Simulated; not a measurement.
# Al2LuTe2, r2SCAN: a self-consistent calculation at fixed positions

Program: an electronic-structure code (development build), plane waves with its own PAW datasets. The cell is a known structure type with other elements put in, then strained and with its atoms displaced. It was generated, and needn't be a real material.

## Input

Lengths are in Å, energies in eV and positions fractional. Keys for the starting density, mixing and convergence are left out.

```yaml
crystal:
  lattice:
    - [4.65675, -0.020957, -0.019057]
    - [-2.346525, 4.086432, 0.000671]
    - [-0.030303, -0.016262, 7.50994]
  atoms:
    - { symbol: Al, position: [0.345555, 0.715816, 0.651492] }
    - { symbol: Al, position: [0.654386, 0.360801, 0.355332] }
    - { symbol: Lu, position: [0.925368, 0.956955, 0.022523] }
    - { symbol: Te, position: [0.363091, 0.676652, 0.219152] }
    - { symbol: Te, position: [0.678889, 0.351172, 0.752988] }
kpoints:
  mp_grid: { grid: [5, 5, 3], shift: [0.5, 0.5, 0.0] }
magnetization:
  spin_polarized: false
scf:
  occupations: { method: cold, width: 0.1087 }
  lower_state_search: "off"
hamiltonian:
  pseudopotentials: { kind: paw }
  xc: r2scan
basis:
  ecutwfc: 500
```

## Result

- Free energy: -29813.3885 eV per cell, -5962.6777 eV per atom (its zero depends on the PAW datasets)
- Energy extrapolated to zero smearing: -29813.3909 eV per cell
- Valence electrons: 63
- k-points at the start of the run: 38
- Spin: not polarised

Electrons near each atom are the smooth valence density's integral over a sphere (radii in Å: Al 1.40, Lu 1.40, Te 1.40). The spheres may overlap, only waves up to 11 Å⁻¹ are summed, and the values aren't ionic charges.

| Atom | Electrons |
|---|---|
| Al 1 | 1.87 |
| Al 2 | 1.86 |
| Lu 3 | 22.78 |
| Te 4 | 14.26 |
| Te 5 | 14.18 |

Long-wave Fourier components of the smooth valence density, as its integral over the cell times exp(-iG·r), in electrons:

| h k l | d, Å | Re | Im |
|---|---|---|---|
| 0 0 1 | 7.510 | 23.2 | -2.96 |
| 0 1 0 | 4.076 | 5.90 | 6.65 |
| 1 -1 0 | 4.059 | 8.24 | 4.11 |
| 1 0 0 | 4.028 | 3.61 | 10.7 |
| 0 0 2 | 3.755 | -3.57 | -9.16 |
| 0 1 -1 | 3.589 | -0.40 | 10.6 |
| 1 -1 -1 | 3.578 | -0.80 | 9.37 |
| 0 1 1 | 3.576 | 34.9 | 2.67 |
| 1 -1 1 | 3.563 | 36.3 | 1.71 |
| 1 0 -1 | 3.563 | 30.9 | 7.16 |
| 1 0 1 | 3.536 | 0.26 | 6.87 |
| 0 1 -2 | 2.768 | 19.0 | 7.19 |
| 1 -1 -2 | 2.763 | 17.9 | 6.61 |
| 1 0 -2 | 2.759 | 24.2 | 7.34 |

This state isn't known to be the ground state.
